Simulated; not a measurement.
# Rh2Sr2O6, r2SCAN with spin-orbit coupling: a self-consistent calculation at fixed positions

Program: an electronic-structure code (development build), plane waves with its own PAW datasets. The cell is a known structure type with other elements put in, at an estimated volume. It was generated, and needn't be a real material.

## Input

Lengths are in Å, energies in eV and positions fractional. Keys for the starting density, mixing and convergence are left out.

```yaml
crystal:
  lattice:
    - [5.482203, 0.0, 0.0]
    - [-2.741101, 4.74773, 0.0]
    - [0.0, 0.0, 4.685535]
  atoms:
    - { symbol: Rh, position: [0.0, 0.0, 0.0] }
    - { symbol: Rh, position: [0.0, 0.0, 0.5] }
    - { symbol: Sr, position: [0.3333, 0.6667, 0.75] }
    - { symbol: Sr, position: [0.6666, 0.3333, 0.25] }
    - { symbol: O, position: [0.1462, 0.8538, 0.25] }
    - { symbol: O, position: [0.2924, 0.1462, 0.75] }
    - { symbol: O, position: [0.1462, 0.2924, 0.25] }
    - { symbol: O, position: [0.8538, 0.1462, 0.75] }
    - { symbol: O, position: [0.7076, 0.8538, 0.25] }
    - { symbol: O, position: [0.8538, 0.7076, 0.75] }
kpoints:
  mp_grid: { grid: [4, 4, 4], shift: [0.0, 0.0, 0.5] }
magnetization:
  noncollinear: true
  spin_orbit: true
scf:
  occupations: { method: fermi_dirac }
hamiltonian:
  pseudopotentials: { kind: paw_fr }
  xc: r2scan
basis:
  ecutwfc: 500
```

## Result

- Free energy: -23327.1514 eV per cell, -2332.7151 eV per atom (its zero depends on the PAW datasets)
- Energy extrapolated to zero smearing: -23327.0933 eV per cell
- Valence electrons: 90
- k-points at the start of the run: 14
- Spin: spinor wavefunctions, with every site's spin moment under 0.01 μB

Electrons near each atom are the smooth valence density's integral over a sphere (radii in Å: Rh 1.40, Sr 1.40, O 0.95). The spheres may overlap, only waves up to 11 Å⁻¹ are summed, and the values aren't ionic charges.

| Atom | Electrons |
|---|---|
| Rh 1 | 19.13 |
| Rh 2 | 19.13 |
| Sr 3 | 7.96 |
| Sr 4 | 7.96 |
| O 5 | 5.94 |
| O 6 | 5.94 |
| O 7 | 5.94 |
| O 8 | 5.94 |
| O 9 | 5.94 |
| O 10 | 5.94 |

Long-wave Fourier components of the smooth valence density, as the integral over the cell of the density times exp(-iG·r), in electrons:

| h k l | d, Å | Re | Im |
|---|---|---|---|
| 0 1 0 | 4.748 | 30.8 | 0.00 |
| 1 -1 0 | 4.748 | 30.8 | 0.00 |
| 1 0 0 | 4.748 | 30.8 | 0.00 |
| 0 1 1 | 3.335 | -2.90 | 0.00 |
| 0 1 -1 | 3.335 | 2.90 | 0.00 |
| 1 -1 1 | 3.335 | -2.90 | 0.00 |
| 1 -1 -1 | 3.335 | 2.90 | 0.00 |
| 1 0 1 | 3.335 | 2.90 | 0.00 |
| 1 0 -1 | 3.335 | -2.90 | 0.00 |
| 1 1 0 | 2.741 | 20.3 | 0.00 |
| 1 -2 0 | 2.741 | 20.3 | 0.00 |
| 2 -1 0 | 2.741 | 20.3 | 0.01 |
| 0 2 0 | 2.374 | 3.00 | 0.00 |
| 2 -2 0 | 2.374 | 3.01 | 0.00 |

This state isn't known to be the ground state.
